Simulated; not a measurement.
# Cs2SbAgCl6, r2SCAN: a self-consistent calculation at fixed positions

Program: an electronic-structure code (development build), plane waves with its own PAW datasets. The cell is disordered. It was generated, and needn't be a real material.

## Input

Lengths are in Å, energies in eV and positions fractional. Keys for the starting density, mixing and convergence are left out.

```yaml
crystal:
  lattice:
    - [6.349977, -0.037586, 0.420693]
    - [0.635885, 7.62763, 1.317702]
    - [-0.008044, 1.464856, 7.374335]
  atoms:
    - { symbol: Cs, position: [0.631961, 0.902067, 0.250201] }
    - { symbol: Cs, position: [0.428437, 0.422608, 0.766066] }
    - { symbol: Sb, position: [0.078301, 0.216486, 0.215235] }
    - { symbol: Ag, position: [0.159379, 0.823145, 0.992856] }
    - { symbol: Cl, position: [0.419645, 0.393708, 0.299373] }
    - { symbol: Cl, position: [0.607316, 0.849886, 0.76387] }
    - { symbol: Cl, position: [0.9476, 0.193341, 0.840487] }
    - { symbol: Cl, position: [0.121313, 0.826347, 0.485862] }
    - { symbol: Cl, position: [0.940101, 0.482406, 0.495609] }
    - { symbol: Cl, position: [0.295326, 0.076209, 0.578968] }
kpoints:
  mp_grid: { grid: [3, 3, 3], shift: [0.0, 0.5, 0.5] }
magnetization:
  spin_polarized: false
scf:
  occupations: { method: gaussian, width: 0.0742 }
  lower_state_search: "off"
hamiltonian:
  pseudopotentials: { kind: paw }
  xc: r2scan
total_charge: 2
basis:
  ecutwfc: 500
```

## Result

- Free energy: -31987.7813 eV per cell, -3198.7781 eV per atom (its zero depends on the PAW datasets)
- Energy extrapolated to zero smearing: -31987.7675 eV per cell
- Valence electrons: 92
- k-points at the start of the run: 14
- Spin: not polarised

Electrons near each atom are the smooth valence density's integral over a sphere (radii in Å: Cs 1.40, Sb 1.40, Ag 1.40, Cl 1.28). The spheres may overlap, only waves up to 11 Å⁻¹ are summed, and the values aren't ionic charges.

| Atom | Electrons |
|---|---|
| Cs 1 | 6.64 |
| Cs 2 | 6.64 |
| Sb 3 | 12.45 |
| Ag 4 | 17.61 |
| Cl 5 | 6.00 |
| Cl 6 | 5.99 |
| Cl 7 | 6.02 |
| Cl 8 | 5.97 |
| Cl 9 | 5.96 |
| Cl 10 | 5.97 |

Long-wave Fourier components of the smooth valence density, as its integral over the cell times exp(-iG·r), in electrons:

| h k l | d, Å | Re | Im |
|---|---|---|---|
| 0 1 0 | 7.235 | 13.1 | 0.92 |
| 0 0 1 | 7.017 | 4.97 | -4.08 |
| 1 0 0 | 6.336 | 13.6 | -23.0 |
| 0 1 1 | 6.268 | 1.36 | 7.23 |
| 1 1 0 | 4.940 | 7.38 | -8.93 |
| 1 0 1 | 4.784 | 3.04 | -13.8 |
| 1 1 1 | 4.672 | 16.5 | 6.04 |
| 1 0 -1 | 4.625 | 9.79 | 0.68 |
| 1 -1 0 | 4.611 | 4.12 | -1.35 |
| 0 1 -1 | 4.329 | 15.4 | 8.25 |
| 1 -1 -1 | 4.267 | -7.40 | 7.56 |
| 0 2 1 | 3.812 | -16.5 | 12.7 |
| 0 1 2 | 3.716 | 1.67 | 19.5 |
| 0 2 0 | 3.618 | -13.2 | 20.9 |

This state isn't known to be the ground state.
